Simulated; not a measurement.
# ScV2O8K3, RPBE +U: a self-consistent calculation at fixed positions

Program: an electronic-structure code (development build), plane waves with its own PAW datasets. The cell is strained, with displaced atoms. It was generated, and needn't be a real material.

## Input

Lengths are in Å, energies in eV and positions fractional. Keys for the starting density, mixing and convergence are left out.

```yaml
crystal:
  lattice:
    - [6.05588823, -0.0906966, 0.02148719]
    - [-3.10648972, 5.11373798, 0.04354951]
    - [0.02786498, 0.08130044, 7.65315351]
  atoms:
    - { symbol: Sc, position: [0.99469315, 0.99344229, 0.4946482] }
    - { symbol: V, position: [0.65851788, 0.33164312, 0.74409878], spin: 2.0 }
    - { symbol: V, position: [0.32875586, 0.66193482, 0.25200662], spin: 2.0 }
    - { symbol: O, position: [0.6612332, 0.34601863, 0.96354575] }
    - { symbol: O, position: [0.33263563, 0.66274984, 0.03001781] }
    - { symbol: O, position: [0.3531374, 0.1772156, 0.67056447] }
    - { symbol: O, position: [0.83303186, 0.17075341, 0.66453036] }
    - { symbol: O, position: [0.84512763, 0.66800459, 0.66243781] }
    - { symbol: O, position: [0.17321784, 0.34129888, 0.3307753] }
    - { symbol: O, position: [0.17578772, 0.83050859, 0.33084148] }
    - { symbol: O, position: [0.65911009, 0.82831763, 0.32795666] }
    - { symbol: K, position: [0.67234362, 0.3324155, 0.3168247] }
    - { symbol: K, position: [0.3253971, 0.66392191, 0.69229958] }
    - { symbol: K, position: [0.00123704, 0.99894877, 0.99437356] }
kpoints:
  mp_grid: { grid: [4, 4, 3], shift: [0.5, 0.5, 0.5] }
magnetization:
  spin_polarized: true
scf:
  occupations: { method: fermi_dirac, width: 0.0989 }
hamiltonian:
  pseudopotentials: { kind: paw }
  xc: rpbe
  hubbard:
    projectors: all-electron-ortho-atomic
    sites: [{ species: V, l: d, u: 5.86, j: 0.95 }]
basis:
  ecutwfc: 420
```

## Result

- Free energy: -17158.7297 eV per cell, -1225.6235 eV per atom (its zero depends on the PAW datasets)
- Energy extrapolated to zero smearing: -17158.7297 eV per cell
- Valence electrons: 112
- k-points at the start of the run: 24
- Spin: collinear, with every site's spin moment under 0.01 μB

Electrons near each atom are the smooth valence density's integral over a sphere (radii in Å: Sc 1.40, V 1.40, O 0.95, K 1.40). The spheres may overlap, only waves up to 11 Å⁻¹ are summed, and the values aren't ionic charges.

| Atom | Electrons |
|---|---|
| Sc 1 | 9.66 |
| V 2 | 14.31 |
| V 3 | 14.23 |
| O 4 | 5.68 |
| O 5 | 5.67 |
| O 6 | 5.76 |
| O 7 | 5.65 |
| O 8 | 5.71 |
| O 9 | 5.75 |
| O 10 | 5.69 |
| O 11 | 5.69 |
| K 12 | 7.85 |
| K 13 | 7.86 |
| K 14 | 7.79 |

Long-wave Fourier components of the smooth valence density, as its integral over the cell times exp(-iG·r), in electrons:

| h k l | d, Å | Re | Im |
|---|---|---|---|
| 0 0 1 | 7.652 | -14.2 | 0.13 |
| 1 -1 0 | 5.268 | -2.72 | -0.66 |
| 1 0 0 | 5.128 | -2.80 | -0.53 |
| 0 1 0 | 5.066 | -3.68 | 0.36 |
| 1 -1 -1 | 4.348 | -23.0 | 0.41 |
| 1 -1 1 | 4.330 | 12.8 | 0.44 |
| 1 0 1 | 4.295 | -23.3 | -1.63 |
| 0 1 1 | 4.266 | 10.7 | 0.39 |
| 1 0 -1 | 4.226 | 9.96 | -0.61 |
| 0 1 -1 | 4.183 | -23.4 | 0.38 |
| 0 0 2 | 3.826 | -20.3 | 0.91 |
| 1 -1 -2 | 3.102 | 16.0 | -1.40 |
| 1 0 2 | 3.092 | 16.0 | 1.30 |
| 1 -1 2 | 3.089 | 19.3 | 0.37 |

This state isn't known to be the ground state.
